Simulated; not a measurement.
# Gd4S8Os4, PBE: a self-consistent calculation at fixed positions

Program: an electronic-structure code (development build), plane waves with its own PAW datasets. The cell is a known structure type with other elements put in, at an estimated volume. It was generated, and needn't be a real material.

## Input

Lengths are in Å, energies in eV and positions fractional. Keys for the starting density, mixing and convergence are left out.

```yaml
crystal:
  lattice:
    - [6.503153, 0.0, 0.0]
    - [0.0, 7.182886, 0.0]
    - [-1.033542, 0.0, 6.725948]
  atoms:
    - { symbol: Gd, position: [0.80688, 0.05472, 0.19758] }
    - { symbol: Gd, position: [0.19312, 0.55472, 0.30242] }
    - { symbol: Gd, position: [0.19312, 0.94528, 0.80242] }
    - { symbol: Gd, position: [0.80688, 0.44528, 0.69758] }
    - { symbol: S, position: [0.4147, 0.6184, 0.7194] }
    - { symbol: S, position: [0.5853, 0.1184, 0.7806] }
    - { symbol: S, position: [0.5853, 0.3816, 0.2806] }
    - { symbol: S, position: [0.4147, 0.8816, 0.2194] }
    - { symbol: Os, position: [0.4112, 0.15223, 0.4342] }
    - { symbol: Os, position: [0.5888, 0.65223, 0.0658] }
    - { symbol: Os, position: [0.5888, 0.84777, 0.5658] }
    - { symbol: Os, position: [0.4112, 0.34777, 0.9342] }
    - { symbol: S, position: [0.0873, 0.2281, 0.5015] }
    - { symbol: S, position: [0.9127, 0.7281, 0.9985] }
    - { symbol: S, position: [0.9127, 0.7719, 0.4985] }
    - { symbol: S, position: [0.0873, 0.2719, 0.0015] }
kpoints:
  mp_grid: { grid: [3, 3, 3], shift: [0.5, 0.0, 0.0] }
magnetization:
  spin_polarized: false
scf:
  occupations: { method: gaussian, width: 0.2296 }
  lower_state_search: "off"
hamiltonian:
  pseudopotentials: { kind: paw }
  xc: pbe
basis:
  ecutwfc: 420
```

## Result

- Free energy: -90068.7720 eV per cell, -5629.2983 eV per atom (its zero depends on the PAW datasets)
- Energy extrapolated to zero smearing: -90067.2616 eV per cell
- Valence electrons: 184
- k-points at the start of the run: 10
- Spin: not polarised

Electrons near each atom are the smooth valence density's integral over a sphere (radii in Å: Gd 1.40, S 1.32, Os 1.40). The spheres may overlap, only waves up to 11 Å⁻¹ are summed, and the values aren't ionic charges.

| Atom | Electrons |
|---|---|
| Gd 1 | 15.87 |
| Gd 2 | 15.87 |
| Gd 3 | 15.87 |
| Gd 4 | 15.87 |
| S 5 | 5.60 |
| S 6 | 5.60 |
| S 7 | 5.60 |
| S 8 | 5.60 |
| Os 9 | 15.01 |
| Os 10 | 15.01 |
| Os 11 | 15.01 |
| Os 12 | 15.01 |
| S 13 | 5.53 |
| S 14 | 5.53 |
| S 15 | 5.53 |
| S 16 | 5.53 |

Long-wave Fourier components of the smooth valence density, as its integral over the cell times exp(-iG·r), in electrons:

| h k l | d, Å | Re | Im |
|---|---|---|---|
| 1 0 0 | 6.428 | -25.6 | 0.00 |
| 0 1 1 | 4.910 | -9.60 | 0.00 |
| 0 1 -1 | 4.910 | -9.60 | 0.00 |
| 1 1 0 | 4.790 | -7.09 | 0.00 |
| 1 -1 0 | 4.790 | 7.09 | 0.00 |
| 1 1 -1 | 4.129 | -9.63 | 0.00 |
| 1 -1 -1 | 4.129 | -9.63 | 0.00 |
| 1 1 1 | 3.708 | 52.1 | 0.00 |
| 1 -1 1 | 3.708 | 52.1 | 0.00 |
| 0 2 0 | 3.591 | 11.0 | 0.00 |
| 0 0 2 | 3.363 | -7.90 | 0.00 |
| 2 0 0 | 3.214 | -5.58 | 0.00 |
| 1 0 -2 | 3.185 | -53.3 | 0.00 |
| 0 2 1 | 3.168 | -29.8 | 0.00 |

This state isn't known to be the ground state.
